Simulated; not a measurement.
# CH4, PBE: a self-consistent calculation at fixed positions

Program: an electronic-structure code (development build), plane waves with its own PAW datasets. The system is an isolated atom, molecule or cluster in a periodic box.

## Input

Lengths are in Å, energies in eV and positions fractional. Keys for the starting density, mixing and convergence are left out.

```yaml
crystal:
  lattice:
    - [12.504148, 0.0, 0.0]
    - [0.0, 12.301122, 0.0]
    - [0.0, 0.0, 12.473769]
  atoms:
    - { symbol: C, position: [0.504459424, 0.489064459, 0.492330525] }
    - { symbol: H, position: [0.570078498, 0.437017244, 0.471370731] }
    - { symbol: H, position: [0.429921502, 0.440585546, 0.481578944] }
    - { symbol: H, position: [0.501943437, 0.515305564, 0.569031424] }
    - { symbol: H, position: [0.499899525, 0.562982756, 0.430968576] }
kpoints:
  mp_grid: { grid: [1, 1, 1], shift: [0.0, 0.0, 0.0] }
magnetization:
  spin_polarized: false
scf:
  occupations: { method: fixed }
  lower_state_search: "off"
hamiltonian:
  pseudopotentials: { kind: paw }
  xc: pbe
basis:
  ecutwfc: 420
```

## Result

- Free energy: -315.4058 eV per cell, -63.0812 eV per atom (its zero depends on the PAW datasets)
- Valence electrons: 8
- k-points at the start of the run: 1
- Spin: not polarised

Electrons near each atom are the smooth valence density's integral over a sphere (radii in Å: C 1.06, H 0.66). The spheres may overlap, only waves up to 11 Å⁻¹ are summed, and the values aren't ionic charges.

| Atom | Electrons |
|---|---|
| C 1 | 4.58 |
| H 2 | 0.89 |
| H 3 | 0.84 |
| H 4 | 0.98 |
| H 5 | 0.76 |

Long-wave Fourier components of the smooth valence density, as its integral over the cell times exp(-iG·r), in electrons:

| h k l | d, Å | Re | Im |
|---|---|---|---|
| 1 0 0 | 12.504 | -7.59 | 0.12 |
| 0 0 1 | 12.474 | -7.57 | -0.48 |
| 0 1 0 | 12.301 | -7.55 | -0.52 |
| 1 0 1 | 8.831 | 7.21 | 0.32 |
| 1 0 -1 | 8.831 | 7.17 | -0.55 |
| 1 1 0 | 8.769 | 7.18 | 0.33 |
| 1 -1 0 | 8.769 | 7.16 | -0.56 |
| 0 1 1 | 8.759 | 7.15 | 0.95 |
| 0 1 -1 | 8.759 | 7.15 | 0.12 |
| 1 1 1 | 7.174 | -6.82 | -0.75 |
| 1 1 -1 | 7.174 | -6.78 | 0.04 |
| 1 -1 1 | 7.174 | -6.80 | 0.20 |
| 1 -1 -1 | 7.174 | -6.77 | 0.95 |
| 2 0 0 | 6.252 | 6.51 | -0.22 |

This state isn't known to be the ground state.
